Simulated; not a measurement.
# Sn2Te2Zr2, a composed functional: a self-consistent calculation at fixed positions

Program: an electronic-structure code (development build), plane waves with its own PAW datasets. The cell is a known structure type with other elements put in, then strained and with its atoms displaced. It was generated, and needn't be a real material.

## Input

Lengths are in Å, energies in eV and positions fractional. Keys for the starting density, mixing and convergence are left out.

```yaml
crystal:
  lattice:
    - [4.017551, -0.038886, -0.0315]
    - [-0.038886, 4.125013, 0.129213]
    - [-0.070064, 0.287404, 8.905277]
  atoms:
    - { symbol: Sn, position: [0.109503, 0.982296, 0.994969] }
    - { symbol: Sn, position: [0.551619, 0.498431, 0.969782] }
    - { symbol: Te, position: [0.939121, 0.438197, 0.630141] }
    - { symbol: Te, position: [0.499492, 0.039055, 0.370355] }
    - { symbol: Zr, position: [0.981061, 0.519314, 0.254] }
    - { symbol: Zr, position: [0.419457, 0.069464, 0.724662] }
kpoints:
  mp_grid: { grid: [5, 5, 2], shift: [0.5, 0.0, 0.5] }
magnetization:
  spin_polarized: false
scf:
  occupations: { method: fermi_dirac, width: 0.019 }
  lower_state_search: "off"
hamiltonian:
  pseudopotentials: { kind: paw }
  xc: { exchange: r2scan, correlation: pbesol }
basis:
  ecutwfc: 500
```

## Result

- Free energy: -34510.8599 eV per cell, -5751.8100 eV per atom (its zero depends on the PAW datasets)
- Energy extrapolated to zero smearing: -34510.8592 eV per cell
- Valence electrons: 84
- k-points at the start of the run: 25
- Spin: not polarised

Electrons near each atom are the smooth valence density's integral over a sphere (radii in Å: Sn 1.40, Te 1.40, Zr 1.40). The spheres may overlap, only waves up to 11 Å⁻¹ are summed, and the values aren't ionic charges.

| Atom | Electrons |
|---|---|
| Sn 1 | 12.52 |
| Sn 2 | 12.48 |
| Te 3 | 14.39 |
| Te 4 | 14.24 |
| Zr 5 | 9.85 |
| Zr 6 | 10.17 |

Long-wave Fourier components of the smooth valence density, as its integral over the cell times exp(-iG·r), in electrons:

| h k l | d, Å | Re | Im |
|---|---|---|---|
| 0 0 1 | 8.891 | 3.37 | 2.78 |
| 0 0 2 | 4.446 | 2.76 | 2.41 |
| 0 1 0 | 4.118 | -0.17 | -8.76 |
| 1 0 0 | 4.017 | -1.71 | -1.78 |
| 0 1 1 | 3.830 | 4.07 | 3.28 |
| 1 0 -1 | 3.681 | -1.09 | -5.93 |
| 0 1 -1 | 3.650 | -6.13 | 9.22 |
| 1 0 1 | 3.640 | 0.84 | -4.67 |
| 0 1 2 | 3.121 | -0.89 | 17.0 |
| 1 0 -2 | 3.003 | -3.88 | 17.9 |
| 0 0 3 | 2.964 | 32.0 | 5.58 |
| 1 0 2 | 2.959 | 0.27 | -19.5 |
| 0 1 -2 | 2.930 | 3.28 | -10.3 |
| 1 -1 0 | 2.902 | -13.7 | -16.5 |

This state isn't known to be the ground state.
